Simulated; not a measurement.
# NaCl6YCs2, PBE: a self-consistent calculation at fixed positions

Program: an electronic-structure code (development build), plane waves with its own PAW datasets. The cell is a known structure type with other elements put in, then strained and with its atoms displaced. It was generated, and needn't be a real material.

## Input

Lengths are in Å, energies in eV and positions fractional. Keys for the starting density, mixing and convergence are left out.

```yaml
crystal:
  lattice:
    - [-0.078662, 5.629957, 5.581662]
    - [5.647869, -0.079385, 5.582385]
    - [5.688181, 5.670993, -0.119697]
  atoms:
    - { symbol: Na, position: [0.504002, 0.512354, 0.491826] }
    - { symbol: Cl, position: [0.757478, 0.24208, 0.246195] }
    - { symbol: Cl, position: [0.256414, 0.756766, 0.2342] }
    - { symbol: Cl, position: [0.234791, 0.765178, 0.745234] }
    - { symbol: Cl, position: [0.760106, 0.245314, 0.747261] }
    - { symbol: Cl, position: [0.241052, 0.246325, 0.752069] }
    - { symbol: Cl, position: [0.757997, 0.757513, 0.242049] }
    - { symbol: "Y", position: [0.995426, 0.003875, 0.005009] }
    - { symbol: Cs, position: [0.252376, 0.24997, 0.250087] }
    - { symbol: Cs, position: [0.744731, 0.756437, 0.741384] }
kpoints:
  mp_grid: { grid: [3, 3, 3], shift: [0.0, 0.5, 0.5] }
magnetization:
  spin_polarized: false
scf:
  occupations: { method: fermi_dirac }
  lower_state_search: "off"
hamiltonian:
  pseudopotentials: { kind: paw }
  xc: pbe
basis:
  ecutwfc: 420
```

## Result

- Free energy: -23174.7607 eV per cell, -2317.4761 eV per atom (its zero depends on the PAW datasets)
- Energy extrapolated to zero smearing: -23174.7607 eV per cell
- Valence electrons: 80
- k-points at the start of the run: 14
- Spin: not polarised

Electrons near each atom are the smooth valence density's integral over a sphere (radii in Å: Na 1.40, Cl 1.28, Y 1.40, Cs 1.40). The spheres may overlap, only waves up to 11 Å⁻¹ are summed, and the values aren't ionic charges.

| Atom | Electrons |
|---|---|
| Na 1 | 8.17 |
| Cl 2 | 6.21 |
| Cl 3 | 6.20 |
| Cl 4 | 6.20 |
| Cl 5 | 6.20 |
| Cl 6 | 6.20 |
| Cl 7 | 6.21 |
| Y 8 | 8.62 |
| Cs 9 | 6.67 |
| Cs 10 | 6.67 |

Long-wave Fourier components of the smooth valence density, as its integral over the cell times exp(-iG·r), in electrons:

| h k l | d, Å | Re | Im |
|---|---|---|---|
| 0 0 1 | 6.636 | 1.21 | -0.61 |
| 0 1 0 | 6.573 | 2.79 | 0.38 |
| 1 0 0 | 6.571 | 2.07 | 0.43 |
| 1 1 1 | 6.451 | 1.97 | 0.21 |
| 0 1 1 | 5.706 | 15.4 | -0.12 |
| 1 0 1 | 5.689 | 15.4 | 0.52 |
| 1 1 0 | 5.640 | 15.4 | -1.21 |
| 1 0 -1 | 4.054 | 13.6 | -1.22 |
| 0 1 -1 | 4.049 | 13.6 | -0.89 |
| 1 -1 0 | 4.043 | 13.7 | 1.16 |
| 1 1 2 | 4.015 | 13.6 | -0.85 |
| 1 2 1 | 3.970 | 13.5 | -1.43 |
| 2 1 1 | 3.963 | 13.5 | 0.57 |
| 0 1 2 | 3.457 | -0.74 | -0.67 |

This state isn't known to be the ground state.
